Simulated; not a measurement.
# Cu2Ga2S4, a composed functional: a self-consistent calculation at fixed positions

Program: an electronic-structure code (development build), plane waves with its own PAW datasets. The cell is a known structure type with other elements put in, then strained and with its atoms displaced. It was generated, and needn't be a real material.

## Input

Lengths are in Å, energies in eV and positions fractional. Keys for the starting density, mixing and convergence are left out.

```yaml
crystal:
  lattice:
    - [0.164193, 5.352002, 0.058044]
    - [5.548151, 0.164193, -0.132662]
    - [2.986329, 2.70115, -5.295719]
  atoms:
    - { symbol: Cu, position: [0.985815, 0.013808, 0.98969] }
    - { symbol: Cu, position: [0.755157, 0.271127, 0.494342] }
    - { symbol: Ga, position: [0.500754, 0.497815, 0.999768] }
    - { symbol: Ga, position: [0.239461, 0.73269, 0.490176] }
    - { symbol: S, position: [0.397082, 0.395238, 0.746406] }
    - { symbol: S, position: [0.619134, 0.13874, 0.261364] }
    - { symbol: S, position: [0.866322, 0.848076, 0.748836] }
    - { symbol: S, position: [0.116833, 0.614803, 0.262489] }
kpoints:
  mp_grid: { grid: [4, 4, 4], shift: [0.0, 0.0, 0.0] }
magnetization:
  spin_polarized: false
scf:
  occupations: { method: fermi_dirac }
  lower_state_search: "off"
hamiltonian:
  pseudopotentials: { kind: paw }
  xc: { exchange: r2scan, correlation: pbe }
basis:
  ecutwfc: 500
```

## Result

- Free energy: -24469.5237 eV per cell, -3058.6905 eV per atom (its zero depends on the PAW datasets)
- Energy extrapolated to zero smearing: -24469.5236 eV per cell
- Valence electrons: 88
- k-points at the start of the run: 36
- Spin: not polarised

Electrons near each atom are the smooth valence density's integral over a sphere (radii in Å: Cu 1.40, Ga 1.40, S 1.32). The spheres may overlap, only waves up to 11 Å⁻¹ are summed, and the values aren't ionic charges.

| Atom | Electrons |
|---|---|
| Cu 1 | 18.41 |
| Cu 2 | 18.76 |
| Ga 3 | 12.37 |
| Ga 4 | 12.22 |
| S 5 | 5.51 |
| S 6 | 5.48 |
| S 7 | 5.49 |
| S 8 | 5.53 |

Long-wave Fourier components of the smooth valence density, as the integral over the cell of the density times exp(-iG·r), in electrons:

| h k l | d, Å | Re | Im |
|---|---|---|---|
| 0 0 1 | 5.253 | -0.82 | -0.13 |
| 0 1 1 | 5.001 | 8.29 | 5.17 |
| 1 0 0 | 4.809 | 6.73 | 8.32 |
| 0 1 0 | 4.800 | 1.17 | -7.15 |
| 1 0 1 | 4.718 | 4.01 | -4.06 |
| 1 1 1 | 3.967 | 0.60 | 0.60 |
| 1 -1 0 | 3.732 | -0.12 | 0.56 |
| 1 1 2 | 3.193 | 47.3 | -8.17 |
| 1 1 0 | 3.139 | 47.8 | 10.5 |
| 1 -1 -1 | 3.117 | 48.2 | -9.70 |
| 0 1 2 | 3.028 | 3.48 | -5.71 |
| 1 -1 1 | 2.973 | 46.8 | 15.7 |
| 1 0 -1 | 2.962 | 4.95 | -4.74 |
| 1 0 2 | 2.897 | 6.68 | 8.61 |

This state isn't known to be the ground state.
